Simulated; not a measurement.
# O4I2Bi2Ba2, PBE: a self-consistent calculation at fixed positions

Program: an electronic-structure code (development build), plane waves with its own PAW datasets. The cell is strained, with displaced atoms. It was generated, and needn't be a real material.

## Input

Lengths are in Å, energies in eV and positions fractional. Keys for the starting density, mixing and convergence are left out.

```yaml
crystal:
  lattice:
    - [6.086329, -0.060092, 0.014055]
    - [3.112813, -7.220081, -0.017621]
    - [-0.013525, -0.020465, -5.635457]
  atoms:
    - { symbol: O, position: [0.25148, 0.986673, 0.024193] }
    - { symbol: O, position: [0.748477, 0.996035, 0.508287] }
    - { symbol: O, position: [0.773353, 0.987898, 0.004713] }
    - { symbol: O, position: [0.238853, 0.990198, 0.496747] }
    - { symbol: I, position: [0.729607, 0.506479, 0.752116] }
    - { symbol: I, position: [0.251357, 0.492206, 0.253017] }
    - { symbol: Bi, position: [0.059555, 0.866544, 0.768695] }
    - { symbol: Bi, position: [0.937538, 0.13534, 0.239067] }
    - { symbol: Ba, position: [0.395484, 0.200945, 0.762775] }
    - { symbol: Ba, position: [0.603993, 0.787504, 0.23169] }
kpoints:
  mp_grid: { grid: [3, 3, 3], shift: [0.0, 0.0, 0.0] }
magnetization:
  spin_polarized: false
scf:
  occupations: { method: fermi_dirac }
  lower_state_search: "off"
hamiltonian:
  pseudopotentials: { kind: paw }
  xc: pbe
basis:
  ecutwfc: 420
```

## Result

- Free energy: -53995.2576 eV per cell, -5399.5258 eV per atom (its zero depends on the PAW datasets)
- Energy extrapolated to zero smearing: -53995.2576 eV per cell
- Valence electrons: 108
- k-points at the start of the run: 14
- Spin: not polarised

Electrons near each atom are the smooth valence density's integral over a sphere (radii in Å: O 0.95, I 1.40, Bi 1.40, Ba 1.40). The spheres may overlap, only waves up to 11 Å⁻¹ are summed, and the values aren't ionic charges.

| Atom | Electrons |
|---|---|
| O 1 | 5.69 |
| O 2 | 5.60 |
| O 3 | 5.70 |
| O 4 | 5.61 |
| I 5 | 15.15 |
| I 6 | 15.15 |
| Bi 7 | 12.80 |
| Bi 8 | 12.75 |
| Ba 9 | 7.41 |
| Ba 10 | 7.46 |

Long-wave Fourier components of the smooth valence density, as the integral over the cell of the density times exp(-iG·r), in electrons:

| h k l | d, Å | Re | Im |
|---|---|---|---|
| 0 1 0 | 7.189 | 14.0 | 1.40 |
| 1 1 0 | 5.644 | 12.2 | -0.25 |
| 0 0 1 | 5.635 | 3.36 | -0.90 |
| 1 0 0 | 5.565 | 10.1 | 0.02 |
| 0 1 1 | 4.450 | -4.30 | 0.66 |
| 0 1 -1 | 4.420 | 7.32 | 1.31 |
| 1 1 -1 | 3.991 | -7.64 | -1.53 |
| 1 1 1 | 3.985 | 9.85 | 0.89 |
| 1 0 -1 | 3.974 | 13.3 | 1.79 |
| 1 0 1 | 3.946 | -10.7 | -1.15 |
| 1 2 0 | 3.801 | 10.5 | 0.46 |
| 1 -1 0 | 3.730 | 13.3 | 0.00 |
| 0 2 0 | 3.594 | 32.9 | 2.12 |
| 1 2 1 | 3.155 | -44.2 | -1.42 |

This state isn't known to be the ground state.
